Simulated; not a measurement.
# AlK4As2, a composed functional: a self-consistent calculation at fixed positions

Program: an electronic-structure code (development build), plane waves with its own PAW datasets. The cell is a known structure type with other elements put in, at an estimated volume. It was generated, and needn't be a real material.

## Input

Lengths are in Å, energies in eV and positions fractional. Keys for the starting density, mixing and convergence are left out.

```yaml
crystal:
  lattice:
    - [2.900322, 5.023505, 0.0]
    - [-2.900322, 5.023505, 0.0]
    - [0.0, -3.349, 8.781584]
  atoms:
    - { symbol: Al, position: [0.0, 0.0, 0.0] }
    - { symbol: K, position: [0.37615, 0.37615, 0.12845] }
    - { symbol: K, position: [0.62385, 0.62385, 0.87155] }
    - { symbol: As, position: [0.07985, 0.07985, 0.23955] }
    - { symbol: As, position: [0.92015, 0.92015, 0.76045] }
    - { symbol: K, position: [0.20833, 0.20833, 0.62499] }
    - { symbol: K, position: [0.79167, 0.79167, 0.37501] }
kpoints:
  mp_grid: { grid: [4, 4, 2], shift: [0.5, 0.5, 0.0] }
magnetization:
  spin_polarized: false
scf:
  occupations: { method: fermi_dirac, width: 0.0285 }
  lower_state_search: "off"
hamiltonian:
  pseudopotentials: { kind: paw }
  xc: { exchange: { rpbe: 0.22, b88: 0.78 }, correlation: pbe }
basis:
  ecutwfc: 420
```

## Result

- Free energy: -16441.9641 eV per cell, -2348.8520 eV per atom (its zero depends on the PAW datasets)
- Energy extrapolated to zero smearing: -16441.9588 eV per cell
- Valence electrons: 69
- k-points at the start of the run: 12
- Spin: not polarised

Electrons near each atom are the smooth valence density's integral over a sphere (radii in Å: Al 1.40, K 1.40, As 1.40). The spheres may overlap, only waves up to 11 Å⁻¹ are summed, and the values aren't ionic charges.

| Atom | Electrons |
|---|---|
| Al 1 | 2.68 |
| K 2 | 7.84 |
| K 3 | 7.84 |
| As 4 | 14.18 |
| As 5 | 14.18 |
| K 6 | 7.82 |
| K 7 | 7.82 |

Long-wave Fourier components of the smooth valence density, as its integral over the cell times exp(-iG·r), in electrons:

| h k l | d, Å | Re | Im |
|---|---|---|---|
| 0 0 1 | 8.782 | 4.12 | 0.00 |
| 1 0 0 | 4.935 | 18.1 | 0.00 |
| 0 1 0 | 4.935 | 18.1 | 0.00 |
| 1 1 -1 | 4.935 | 18.1 | 0.00 |
| 0 1 -1 | 4.694 | 3.77 | 0.00 |
| 1 0 -1 | 4.694 | 3.77 | 0.00 |
| 1 1 0 | 4.694 | 3.78 | 0.00 |
| 0 0 2 | 4.391 | -23.9 | 0.00 |
| 1 0 1 | 3.994 | -15.1 | 0.00 |
| 0 1 1 | 3.994 | -15.1 | 0.00 |
| 1 1 -2 | 3.994 | -15.1 | 0.00 |
| 1 1 1 | 3.636 | 2.49 | 0.00 |
| 0 1 -2 | 3.636 | 2.49 | 0.00 |
| 1 0 -2 | 3.636 | 2.49 | 0.00 |

This state isn't known to be the ground state.
